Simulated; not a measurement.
# Cr2O2Br2, r2SCAN: a self-consistent calculation at fixed positions

Program: an electronic-structure code (development build), plane waves with its own PAW datasets. The cell is strained, with displaced atoms. It was generated, and needn't be a real material.

## Input

Lengths are in Å, energies in eV and positions fractional. Keys for the starting density, mixing and convergence are left out.

```yaml
crystal:
  lattice:
    - [3.903088, -0.020284, -0.084028]
    - [-0.016971, 3.082768, 0.040022]
    - [-0.181847, 0.103522, 8.385283]
  symmetry: { detect: false, time_reversal: true }
  atoms:
    - { symbol: Cr, position: [0.254692, 0.26495, 0.091564], spin: 3.0 }
    - { symbol: Cr, position: [0.761974, 0.821871, 0.901444], spin: 3.0 }
    - { symbol: O, position: [0.260614, 0.699901, 0.987074] }
    - { symbol: O, position: [0.736082, 0.242433, 0.015677] }
    - { symbol: Br, position: [0.24015, 0.721136, 0.310199] }
    - { symbol: Br, position: [0.790071, 0.202889, 0.686924] }
kpoints:
  mp_grid: { grid: [5, 6, 2], shift: [0.0, 0.5, 0.5] }
magnetization:
  spin_polarized: true
  magnetic_field: 3.08
scf:
  occupations: { method: fermi_dirac }
  lower_state_search: standard
hamiltonian:
  pseudopotentials: { kind: paw }
  xc: r2scan
basis:
  ecutwfc: 500
```

## Result

- Free energy: -13489.4702 eV per cell, -2248.2450 eV per atom (its zero depends on the PAW datasets)
- Energy extrapolated to zero smearing: -13489.4672 eV per cell
- Valence electrons: 54
- k-points at the start of the run: 30
- Spin: collinear
- Total spin moment of the cell: about 0.0 μB

Electrons near each atom are the smooth valence density's integral over a sphere (radii in Å: Cr 1.40, O 0.95, Br 1.40). The spheres may overlap, only waves up to 11 Å⁻¹ are summed, and the values aren't ionic charges. The spin moments are the program's own, from other spheres that don't overlap.

| Atom | Electrons | Spin moment, μB |
|---|---|---|
| Cr 1 | 15.00 | -1.87 |
| Cr 2 | 14.78 | 1.92 |
| O 3 | 6.02 | -0.03 |
| O 4 | 5.97 | 0.04 |
| Br 5 | 6.28 | -0.02 |
| Br 6 | 6.37 | 0.04 |

Long-wave Fourier components of the smooth valence density, as its integral over the cell times exp(-iG·r), in electrons:

| h k l | d, Å | Re | Im |
|---|---|---|---|
| 0 0 1 | 8.377 | 28.4 | 0.31 |
| 0 0 2 | 4.189 | 11.8 | 0.08 |
| 1 0 0 | 3.900 | 1.01 | -0.14 |
| 1 0 -1 | 3.595 | 16.8 | -1.59 |
| 1 0 1 | 3.479 | -17.9 | 0.97 |
| 0 1 0 | 3.082 | 2.41 | -1.06 |
| 1 0 -2 | 2.918 | 10.6 | -1.26 |
| 0 1 1 | 2.916 | -4.30 | 2.72 |
| 0 1 -1 | 2.869 | 6.86 | -4.95 |
| 1 0 2 | 2.795 | -12.8 | -0.08 |
| 0 0 3 | 2.792 | 8.95 | -0.34 |
| 0 1 2 | 2.513 | -18.8 | 2.04 |
| 0 1 -2 | 2.453 | 17.6 | -4.31 |
| 1 -1 0 | 2.430 | 4.89 | 5.95 |

This state isn't known to be the ground state.
